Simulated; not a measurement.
# Yb2Co2Cr2, PBE: a self-consistent calculation at fixed positions

Program: an electronic-structure code (development build), plane waves with its own PAW datasets. The cell is a known structure type with other elements put in, then strained and with its atoms displaced. It was generated, and needn't be a real material.

## Input

Lengths are in Å, energies in eV and positions fractional. Keys for the starting density, mixing and convergence are left out.

```yaml
crystal:
  lattice:
    - [4.447568, -0.031532, 0.059815]
    - [-2.251091, 3.631042, 0.045862]
    - [0.075207, 0.110004, 5.411815]
  atoms:
    - { symbol: Yb, position: [0.345636, 0.681949, 0.773856] }
    - { symbol: Yb, position: [0.681082, 0.349615, 0.249587] }
    - { symbol: Co, position: [0.304085, 0.652072, 0.256668] }
    - { symbol: Co, position: [0.672376, 0.336741, 0.73884] }
    - { symbol: Cr, position: [0.018422, 0.020764, 0.01502] }
    - { symbol: Cr, position: [4.2e-05, 0.001633, 0.506748] }
kpoints:
  mp_grid: { grid: [5, 5, 4], shift: [0.5, 0.5, 0.0] }
magnetization:
  spin_polarized: false
scf:
  occupations: { method: fermi_dirac }
  lower_state_search: "off"
hamiltonian:
  pseudopotentials: { kind: paw }
  xc: pbe
basis:
  ecutwfc: 420
```

## Result

- Free energy: -44593.1311 eV per cell, -7432.1885 eV per atom (its zero depends on the PAW datasets)
- Energy extrapolated to zero smearing: -44592.8757 eV per cell
- Valence electrons: 110
- k-points at the start of the run: 51
- Spin: not polarised

Electrons near each atom are the smooth valence density's integral over a sphere (radii in Å: Yb 1.40, Co 1.39, Cr 1.40). The spheres may overlap, only waves up to 11 Å⁻¹ are summed, and the values aren't ionic charges.

| Atom | Electrons |
|---|---|
| Yb 1 | 22.61 |
| Yb 2 | 22.62 |
| Co 3 | 17.00 |
| Co 4 | 16.97 |
| Cr 5 | 13.44 |
| Cr 6 | 13.40 |

Long-wave Fourier components of the smooth valence density, as its integral over the cell times exp(-iG·r), in electrons:

| h k l | d, Å | Re | Im |
|---|---|---|---|
| 0 0 1 | 5.407 | 1.43 | -0.90 |
| 1 -1 0 | 3.813 | -12.5 | -0.62 |
| 1 0 0 | 3.761 | -8.08 | -0.55 |
| 0 1 0 | 3.613 | -12.4 | -0.21 |
| 1 0 1 | 3.155 | 4.49 | -8.09 |
| 1 -1 1 | 3.119 | -7.91 | 2.50 |
| 1 -1 -1 | 3.113 | 6.76 | 2.50 |
| 0 1 1 | 3.063 | -7.63 | 4.62 |
| 1 0 -1 | 3.024 | -6.10 | 1.14 |
| 0 1 -1 | 2.948 | 6.61 | -1.74 |
| 0 0 2 | 2.703 | -36.5 | 1.39 |
| 1 0 2 | 2.244 | 40.8 | -5.52 |
| 2 -1 0 | 2.223 | 61.2 | -0.14 |
| 0 1 2 | 2.209 | 32.7 | -4.70 |

This state isn't known to be the ground state.
